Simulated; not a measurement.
# NiTa2Si2, r2SCAN with spin-orbit coupling: a self-consistent calculation at fixed positions

Program: an electronic-structure code (development build), plane waves with its own PAW datasets. The cell is a known structure type with other elements put in, then strained and with its atoms displaced. It was generated, and needn't be a real material.

## Input

Lengths are in Å, energies in eV and positions fractional. Keys for the starting density, mixing and convergence are left out.

```yaml
crystal:
  lattice:
    - [0.01075, -0.003925, 3.611779]
    - [3.996504, -2.578494, 1.820647]
    - [3.994938, 2.592765, -1.796748]
  atoms:
    - { symbol: Ni, position: [0.027263, 0.999194, 0.047458], spin: 2, spin_axis: [0.78483, 0.50936, -0.35298] }
    - { symbol: Ta, position: [0.556935, 0.683712, 0.692596] }
    - { symbol: Ta, position: [0.543641, 0.294339, 0.290868] }
    - { symbol: Si, position: [0.807559, 0.69217, 0.288212] }
    - { symbol: Si, position: [0.233173, 0.243602, 0.690718] }
kpoints:
  mp_grid: { grid: [6, 4, 4], shift: [0.0, 0.5, 0.5] }
magnetization:
  noncollinear: true
  spin_orbit: true
scf:
  occupations: { method: fermi_dirac }
hamiltonian:
  pseudopotentials: { kind: paw_fr }
  xc: r2scan
basis:
  ecutwfc: 500
```

## Result

- Free energy: -26964.6970 eV per cell, -5392.9394 eV per atom (its zero depends on the PAW datasets)
- Energy extrapolated to zero smearing: -26964.6728 eV per cell
- Valence electrons: 52
- k-points at the start of the run: 96
- Spin: spinor wavefunctions, with every site's spin moment under 0.01 μB

Electrons near each atom are the smooth valence density's integral over a sphere (radii in Å: Ni 1.38, Ta 1.40, Si 1.40). The spheres may overlap, only waves up to 11 Å⁻¹ are summed, and the values aren't ionic charges.

| Atom | Electrons |
|---|---|
| Ni 1 | 18.02 |
| Ta 2 | 11.14 |
| Ta 3 | 11.23 |
| Si 4 | 4.14 |
| Si 5 | 4.02 |

Long-wave Fourier components of the smooth valence density, as its integral over the cell times exp(-iG·r), in electrons:

| h k l | d, Å | Re | Im |
|---|---|---|---|
| 0 0 1 | 4.346 | 7.99 | -5.00 |
| 0 1 0 | 4.332 | 8.67 | -0.49 |
| 0 1 1 | 3.996 | 4.79 | -5.03 |
| 1 1 0 | 3.299 | 15.6 | -3.66 |
| 1 0 -1 | 3.284 | 16.1 | 0.51 |
| 1 1 -1 | 2.963 | 1.73 | 5.65 |
| 1 0 0 | 2.957 | 1.73 | 1.64 |
| 0 1 -1 | 2.584 | 21.6 | 3.79 |
| 1 1 1 | 2.385 | 18.6 | -6.76 |
| 1 2 0 | 2.383 | 19.2 | -3.19 |
| 1 0 -2 | 2.377 | 17.9 | 1.86 |
| 0 1 2 | 2.371 | 17.1 | -5.49 |
| 1 -1 -1 | 2.369 | 18.3 | -1.56 |
| 0 2 1 | 2.364 | 19.1 | -1.91 |

This state isn't known to be the ground state.
